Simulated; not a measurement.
# N2Si2C2, LDA: a self-consistent calculation at fixed positions

Program: an electronic-structure code (development build), plane waves with its own PAW datasets. The cell is disordered. It was generated, and needn't be a real material.

## Input

Lengths are in Å, energies in eV and positions fractional. Keys for the starting density, mixing and convergence are left out.

```yaml
crystal:
  lattice:
    - [3.399924, -0.572246, -0.081559]
    - [-0.060584, 3.662403, -0.064912]
    - [-0.211053, -0.377346, 3.527151]
  atoms:
    - { symbol: "N", position: [0.425541, 0.520778, 0.993975] }
    - { symbol: "N", position: [0.967998, 0.650144, 0.015938] }
    - { symbol: Si, position: [0.253803, 0.881806, 0.566859] }
    - { symbol: Si, position: [0.670949, 0.468055, 0.50422] }
    - { symbol: C, position: [0.074698, 0.230931, 0.218295] }
    - { symbol: C, position: [0.533698, 0.012925, 0.099686] }
kpoints:
  mp_grid: { grid: [5, 5, 5], shift: [0.0, 0.5, 0.0] }
magnetization:
  spin_polarized: false
scf:
  occupations: { method: fermi_dirac }
  lower_state_search: "off"
hamiltonian:
  pseudopotentials: { kind: paw }
  xc: lda
total_charge: 1
basis:
  ecutwfc: 420
```

## Result

- Free energy: -2450.0211 eV per cell, -408.3369 eV per atom (its zero depends on the PAW datasets)
- Energy extrapolated to zero smearing: -2449.9898 eV per cell
- Valence electrons: 25
- k-points at the start of the run: 63
- Spin: not polarised

Electrons near each atom are the smooth valence density's integral over a sphere (radii in Å: N 1.02, Si 1.40, C 1.06). The spheres may overlap, only waves up to 11 Å⁻¹ are summed, and the values aren't ionic charges.

| Atom | Electrons |
|---|---|
| N 1 | 4.98 |
| N 2 | 4.89 |
| Si 3 | 4.34 |
| Si 4 | 4.63 |
| C 5 | 3.80 |
| C 6 | 3.82 |

Long-wave Fourier components of the smooth valence density, as its integral over the cell times exp(-iG·r), in electrons:

| h k l | d, Å | Re | Im |
|---|---|---|---|
| 0 1 0 | 3.568 | -3.16 | 1.38 |
| 0 0 1 | 3.513 | 6.84 | -3.62 |
| 1 0 0 | 3.378 | -0.62 | -1.62 |
| 1 -1 0 | 2.728 | 0.04 | -0.42 |
| 0 1 -1 | 2.695 | -0.70 | 3.05 |
| 1 0 -1 | 2.551 | -0.35 | 0.49 |
| 0 1 1 | 2.348 | -4.06 | 0.70 |
| 1 0 1 | 2.333 | -0.85 | -1.28 |
| 1 1 0 | 2.248 | -1.13 | 1.02 |
| 1 -1 1 | 2.190 | 0.99 | -0.09 |
| 1 -1 -1 | 2.121 | -0.86 | -0.49 |
| 1 1 -1 | 2.032 | 0.24 | 1.01 |
| 0 2 0 | 1.784 | 1.00 | -2.50 |
| 1 1 1 | 1.779 | -0.73 | 2.36 |

This state isn't known to be the ground state.
